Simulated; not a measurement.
# Cl8W2CuLi2, r2SCAN: a self-consistent calculation at fixed positions

Program: an electronic-structure code (development build), plane waves with its own PAW datasets. The cell is a known structure type with other elements put in, at an estimated volume. It was generated, and needn't be a real material.

## Input

Lengths are in Å, energies in eV and positions fractional. Keys for the starting density, mixing and convergence are left out.

```yaml
crystal:
  lattice:
    - [6.361056, 0.0, 0.0]
    - [2.858857, 6.433197, 0.0]
    - [0.527349, 2.49039, 7.098438]
  atoms:
    - { symbol: Cl, position: [0.2779, 0.2686, 0.089] }
    - { symbol: Cl, position: [0.7221, 0.7314, 0.911] }
    - { symbol: W, position: [0.2732, 0.9619, 0.3385] }
    - { symbol: W, position: [0.7268, 0.0381, 0.6615] }
    - { symbol: Cu, position: [0.5, 0.5, 0.0] }
    - { symbol: Cl, position: [0.8479, 0.2218, 0.3494] }
    - { symbol: Cl, position: [0.1521, 0.7782, 0.6506] }
    - { symbol: Li, position: [0.943, 0.573, 0.236] }
    - { symbol: Li, position: [0.057, 0.427, 0.764] }
    - { symbol: Cl, position: [0.2377, 0.7505, 0.181] }
    - { symbol: Cl, position: [0.7623, 0.2495, 0.819] }
    - { symbol: Cl, position: [0.664, 0.7878, 0.4381] }
    - { symbol: Cl, position: [0.336, 0.2122, 0.5619] }
kpoints:
  mp_grid: { grid: [3, 3, 3], shift: [0.5, 0.5, 0.0] }
magnetization:
  spin_polarized: false
scf:
  occupations: { method: fermi_dirac }
  lower_state_search: "off"
hamiltonian:
  pseudopotentials: { kind: paw }
  xc: r2scan
basis:
  ecutwfc: 500
```

## Result

- Free energy: -36513.1500 eV per cell, -2808.7038 eV per atom (its zero depends on the PAW datasets)
- Energy extrapolated to zero smearing: -36512.8907 eV per cell
- Valence electrons: 109
- k-points at the start of the run: 14
- Spin: not polarised

Electrons near each atom are the smooth valence density's integral over a sphere (radii in Å: Cl 1.28, W 1.40, Cu 1.40, Li 1.40). The spheres may overlap, only waves up to 11 Å⁻¹ are summed, and the values aren't ionic charges.

| Atom | Electrons |
|---|---|
| Cl 1 | 6.33 |
| Cl 2 | 6.33 |
| W 3 | 12.45 |
| W 4 | 12.45 |
| Cu 5 | 18.15 |
| Cl 6 | 6.28 |
| Cl 7 | 6.28 |
| Li 8 | 2.46 |
| Li 9 | 2.46 |
| Cl 10 | 6.34 |
| Cl 11 | 6.34 |
| Cl 12 | 6.32 |
| Cl 13 | 6.32 |

Long-wave Fourier components of the smooth valence density, as its integral over the cell times exp(-iG·r), in electrons:

| h k l | d, Å | Re | Im |
|---|---|---|---|
| 0 0 1 | 7.098 | 2.54 | 0.00 |
| 0 1 0 | 6.070 | 4.28 | 0.00 |
| 1 0 0 | 5.797 | -16.8 | 0.00 |
| 0 1 1 | 5.624 | -28.0 | 0.00 |
| 1 1 0 | 5.441 | 14.7 | 0.00 |
| 1 1 1 | 4.887 | -4.98 | 0.00 |
| 1 0 -1 | 4.663 | 5.98 | 0.00 |
| 1 0 1 | 4.335 | -34.0 | 0.00 |
| 0 1 -1 | 4.005 | -35.2 | 0.00 |
| 1 1 -1 | 3.911 | 31.7 | 0.00 |
| 0 1 2 | 3.632 | -21.8 | 0.00 |
| 0 0 2 | 3.549 | 5.60 | 0.00 |
| 1 -1 0 | 3.535 | 6.59 | 0.00 |
| 1 -1 -1 | 3.516 | 30.1 | 0.00 |

This state isn't known to be the ground state.
